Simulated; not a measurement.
# Nd5Au2B6, PBEsol: a self-consistent calculation at fixed positions

Program: an electronic-structure code (development build), plane waves with its own PAW datasets. The cell is a known structure type with other elements put in, at an estimated volume. It was generated, and needn't be a real material.

## Input

Lengths are in Å, energies in eV and positions fractional. Keys for the starting density, mixing and convergence are left out.

```yaml
crystal:
  lattice:
    - [2.79037947, 4.83307627, 0.0]
    - [-2.79037947, 4.83307627, 0.0]
    - [0.0, -3.22205118, 8.2635478]
  atoms:
    - { symbol: Nd, position: [0.253, 0.253, 0.759] }
    - { symbol: Nd, position: [0.747, 0.747, 0.241] }
    - { symbol: Au, position: [0.109, 0.109, 0.327] }
    - { symbol: Au, position: [0.891, 0.891, 0.673] }
    - { symbol: B, position: [0.864, 0.136, 0.5] }
    - { symbol: B, position: [0.5, 0.864, 0.5] }
    - { symbol: B, position: [0.136, 0.5, 0.5] }
    - { symbol: B, position: [0.136, 0.864, 0.5] }
    - { symbol: B, position: [0.5, 0.136, 0.5] }
    - { symbol: B, position: [0.864, 0.5, 0.5] }
    - { symbol: Nd, position: [0.0, 0.0, 0.0] }
    - { symbol: Nd, position: [0.416, 0.416, 0.248] }
    - { symbol: Nd, position: [0.584, 0.584, 0.752] }
kpoints:
  mp_grid: { grid: [4, 4, 2], shift: [0.0, 0.0, 0.0] }
magnetization:
  spin_polarized: false
scf:
  occupations: { method: cold, width: 0.1998 }
  lower_state_search: "off"
hamiltonian:
  pseudopotentials: { kind: paw }
  xc: pbesol
basis:
  ecutwfc: 420
```

## Result

- Free energy: -63101.0151 eV per cell, -4853.9242 eV per atom (its zero depends on the PAW datasets)
- Energy extrapolated to zero smearing: -63100.7620 eV per cell
- Valence electrons: 126
- k-points at the start of the run: 14
- Spin: not polarised

Electrons near each atom are the smooth valence density's integral over a sphere (radii in Å: Nd 1.40, Au 1.40, B 1.15). The spheres may overlap, only waves up to 11 Å⁻¹ are summed, and the values aren't ionic charges.

| Atom | Electrons |
|---|---|
| Nd 1 | 11.68 |
| Nd 2 | 11.68 |
| Au 3 | 18.30 |
| Au 4 | 18.30 |
| B 5 | 3.26 |
| B 6 | 3.26 |
| B 7 | 3.26 |
| B 8 | 3.26 |
| B 9 | 3.26 |
| B 10 | 3.26 |
| Nd 11 | 11.64 |
| Nd 12 | 11.63 |
| Nd 13 | 11.63 |

Long-wave Fourier components of the smooth valence density, as its integral over the cell times exp(-iG·r), in electrons:

| h k l | d, Å | Re | Im |
|---|---|---|---|
| 0 0 1 | 8.264 | -18.6 | 0.00 |
| 0 1 0 | 4.744 | 17.7 | 0.00 |
| 1 0 0 | 4.744 | 17.7 | 0.00 |
| 1 1 -1 | 4.744 | 17.7 | 0.00 |
| 0 1 -1 | 4.503 | 4.55 | 0.00 |
| 1 0 -1 | 4.503 | 4.55 | 0.00 |
| 1 1 0 | 4.503 | 4.55 | 0.00 |
| 0 0 2 | 4.132 | -31.6 | 0.00 |
| 0 1 1 | 3.811 | -9.96 | 0.00 |
| 1 0 1 | 3.811 | -9.96 | 0.00 |
| 1 1 -2 | 3.811 | -9.96 | 0.00 |
| 0 1 -2 | 3.461 | -4.18 | 0.00 |
| 1 0 -2 | 3.461 | -4.18 | 0.00 |
| 1 1 1 | 3.461 | -4.18 | 0.00 |

This state isn't known to be the ground state.
